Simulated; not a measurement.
# BaY2NiO5, PBE: a self-consistent calculation at fixed positions

Program: an electronic-structure code (development build), plane waves with its own PAW datasets. The cell is strained, with displaced atoms. It was generated, and needn't be a real material.

## Input

Lengths are in Å, energies in eV and positions fractional. Keys for the starting density, mixing and convergence are left out.

```yaml
crystal:
  lattice:
    - [0.032227, 5.889056, 0.027573]
    - [3.814085, 0.021039, -0.011008]
    - [1.939726, 2.927951, -5.646734]
  atoms:
    - { symbol: Ba, position: [0.493361, 0.007034, 0.992243] }
    - { symbol: "Y", position: [0.205004, 0.231732, 0.587066] }
    - { symbol: "Y", position: [0.801125, 0.802278, 0.396319] }
    - { symbol: Ni, position: [0.016675, 0.501424, 0.994914] }
    - { symbol: O, position: [0.374609, 0.650328, 0.703426] }
    - { symbol: O, position: [0.901651, 0.63293, 0.710344] }
    - { symbol: O, position: [0.602713, 0.349311, 0.302907] }
    - { symbol: O, position: [0.082296, 0.336133, 0.310929] }
    - { symbol: O, position: [0.995853, 0.009194, 0.005911] }
kpoints:
  mp_grid: { grid: [4, 5, 3], shift: [0.5, 0.0, 0.5] }
magnetization:
  spin_polarized: false
scf:
  occupations: { method: fermi_dirac }
  lower_state_search: "off"
hamiltonian:
  pseudopotentials: { kind: paw }
  xc: pbe
basis:
  ecutwfc: 420
```

## Result

- Free energy: -22335.0440 eV per cell, -2481.6716 eV per atom (its zero depends on the PAW datasets)
- Energy extrapolated to zero smearing: -22334.9616 eV per cell
- Valence electrons: 80
- k-points at the start of the run: 30
- Spin: not polarised

Electrons near each atom are the smooth valence density's integral over a sphere (radii in Å: Ba 1.40, Y 1.40, Ni 1.38, O 0.95). The spheres may overlap, only waves up to 11 Å⁻¹ are summed, and the values aren't ionic charges.

| Atom | Electrons |
|---|---|
| Ba 1 | 7.36 |
| Y 2 | 9.06 |
| Y 3 | 8.98 |
| Ni 4 | 17.98 |
| O 5 | 5.65 |
| O 6 | 5.63 |
| O 7 | 5.64 |
| O 8 | 5.67 |
| O 9 | 5.76 |

Long-wave Fourier components of the smooth valence density, as its integral over the cell times exp(-iG·r), in electrons:

| h k l | d, Å | Re | Im |
|---|---|---|---|
| 0 0 1 | 5.655 | 8.04 | 0.25 |
| 1 0 0 | 5.244 | 20.9 | -2.03 |
| 1 0 1 | 5.203 | 20.7 | -1.02 |
| 0 1 1 | 3.620 | -12.1 | -1.10 |
| 0 1 0 | 3.607 | -14.1 | -1.28 |
| 1 1 1 | 3.217 | -2.86 | -0.29 |
| 1 0 -1 | 3.189 | 4.40 | -1.01 |
| 1 -1 0 | 3.185 | -3.15 | 2.34 |
| 1 0 2 | 3.161 | 4.76 | -1.76 |
| 2 0 1 | 2.944 | 13.4 | -3.14 |
| 0 0 2 | 2.827 | 10.0 | 2.38 |
| 1 1 0 | 2.797 | -19.7 | 1.83 |
| 1 1 2 | 2.796 | -19.0 | -0.05 |
| 1 -1 -1 | 2.787 | -18.8 | 2.41 |

This state isn't known to be the ground state.
